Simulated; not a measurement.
# YAs, a composed functional: a self-consistent calculation at fixed positions

Program: an electronic-structure code (development build), plane waves with its own PAW datasets. The cell is a known structure type with other elements put in, at an estimated volume. It was generated, and needn't be a real material.

## Input

Lengths are in Å, energies in eV and positions fractional. Keys for the starting density, mixing and convergence are left out.

```yaml
crystal:
  lattice:
    - [0.0, 3.051834, 3.051834]
    - [3.051834, 0.0, 3.051834]
    - [3.051834, 3.051834, 0.0]
  atoms:
    - { symbol: "Y", position: [0.0, 0.0, 0.0] }
    - { symbol: As, position: [0.5, 0.5, 0.5] }
kpoints:
  mp_grid: { grid: [3, 3, 3], shift: [0, 0, 0] }
magnetization:
  spin_polarized: false
scf:
  occupations: { method: cold, width: 0.0132 }
hamiltonian:
  pseudopotentials: { kind: paw }
  xc:
    exchange: pbe
    correlation: pbe
    exx: { coeff: 0.365, omega: 0.248 }
basis:
  ecutwfc: 420
```

## Result

The hybrid ran on the mesh above. Its free energy and density were then corrected to a 5×5×5 mesh, by adding the change that a PBE run showed between the two meshes.

- Free energy: -8713.4650 eV per cell, -4356.7325 eV per atom (its zero depends on the PAW datasets)
- Valence electrons: 26
- k-points at the start of the run: 4
- Spin: not polarised

Electrons near each atom are the smooth valence density's integral over a sphere (radii in Å: Y 1.40, As 1.40). The spheres may overlap, only waves up to 11 Å⁻¹ are summed, and the values aren't ionic charges.

| Atom | Electrons |
|---|---|
| Y 1 | 8.59 |
| As 2 | 14.19 |

Long-wave Fourier components of the smooth valence density, as its integral over the cell times exp(-iG·r), in electrons:

| h k l | d, Å | Re | Im |
|---|---|---|---|
| 0 0 1 | 3.524 | -5.17 | 0.00 |
| 0 1 0 | 3.524 | -5.17 | 0.00 |
| 1 0 0 | 3.524 | -5.17 | 0.00 |
| 1 1 1 | 3.524 | -5.17 | 0.00 |
| 0 1 1 | 3.052 | 15.5 | 0.00 |
| 1 0 1 | 3.052 | 15.5 | 0.00 |
| 1 1 0 | 3.052 | 15.5 | 0.00 |
| 0 1 -1 | 2.158 | 10.9 | 0.00 |
| 1 0 -1 | 2.158 | 10.9 | 0.00 |
| 1 1 2 | 2.158 | 10.9 | 0.00 |
| 1 2 1 | 2.158 | 10.9 | 0.00 |
| 1 -1 0 | 2.158 | 10.9 | 0.00 |
| 2 1 1 | 2.158 | 10.9 | 0.00 |
| 0 1 2 | 1.840 | -4.03 | 0.00 |

This state isn't known to be the ground state.
